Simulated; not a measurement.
# Rh6H2, r2SCAN: a self-consistent calculation at fixed positions

Program: an electronic-structure code (development build), plane waves with its own PAW datasets. The cell is a known structure type with other elements put in, at an estimated volume. It was generated, and needn't be a real material.

## Input

Lengths are in Å, energies in eV and positions fractional. Keys for the starting density, mixing and convergence are left out.

```yaml
crystal:
  lattice:
    - [5.05650976, 0.0, 0.0]
    - [-2.52825438, 4.37906932, 0.0]
    - [0.0, 0.0, 4.03895165]
  atoms:
    - { symbol: Rh, position: [0.833, 0.666, 0.25] }
    - { symbol: Rh, position: [0.167, 0.833, 0.75] }
    - { symbol: Rh, position: [0.334, 0.167, 0.25] }
    - { symbol: Rh, position: [0.167, 0.334, 0.75] }
    - { symbol: Rh, position: [0.833, 0.167, 0.25] }
    - { symbol: Rh, position: [0.666, 0.833, 0.75] }
    - { symbol: H, position: [0.3333, 0.6667, 0.25] }
    - { symbol: H, position: [0.6666, 0.3333, 0.75] }
kpoints:
  mp_grid: { grid: [4, 4, 5], shift: [0.0, 0.0, 0.5] }
magnetization:
  spin_polarized: false
scf:
  occupations: { method: gaussian, width: 0.199 }
  lower_state_search: "off"
hamiltonian:
  pseudopotentials: { kind: paw }
  xc: r2scan
basis:
  ecutwfc: 500
```

## Result

- Free energy: -38517.5784 eV per cell, -4814.6973 eV per atom (its zero depends on the PAW datasets)
- Energy extrapolated to zero smearing: -38517.4913 eV per cell
- Valence electrons: 104
- k-points at the start of the run: 21
- Spin: not polarised

Electrons near each atom are the smooth valence density's integral over a sphere (radii in Å: Rh 1.40, H 0.66). The spheres may overlap, only waves up to 11 Å⁻¹ are summed, and the values aren't ionic charges.

| Atom | Electrons |
|---|---|
| Rh 1 | 16.73 |
| Rh 2 | 16.73 |
| Rh 3 | 16.73 |
| Rh 4 | 16.73 |
| Rh 5 | 16.73 |
| Rh 6 | 16.73 |
| H 7 | 0.47 |
| H 8 | 0.47 |

Long-wave Fourier components of the smooth valence density, as its integral over the cell times exp(-iG·r), in electrons:

| h k l | d, Å | Re | Im |
|---|---|---|---|
| 0 1 0 | 4.379 | 12.5 | 0.00 |
| 1 0 0 | 4.379 | 12.5 | 0.00 |
| 1 -1 0 | 4.379 | 12.5 | 0.00 |
| 0 1 1 | 2.969 | -17.4 | 0.00 |
| 0 1 -1 | 2.969 | 17.4 | 0.00 |
| 1 0 1 | 2.969 | 17.4 | 0.00 |
| 1 0 -1 | 2.969 | -17.4 | 0.00 |
| 1 -1 1 | 2.969 | -17.4 | 0.00 |
| 1 -1 -1 | 2.969 | 17.4 | 0.00 |
| 1 1 0 | 2.528 | -17.1 | 0.00 |
| 1 -2 0 | 2.528 | -17.1 | 0.00 |
| 2 -1 0 | 2.528 | -17.1 | 0.00 |
| 0 2 0 | 2.189 | -23.3 | 0.00 |
| 2 0 0 | 2.189 | -23.2 | 0.00 |

This state isn't known to be the ground state.
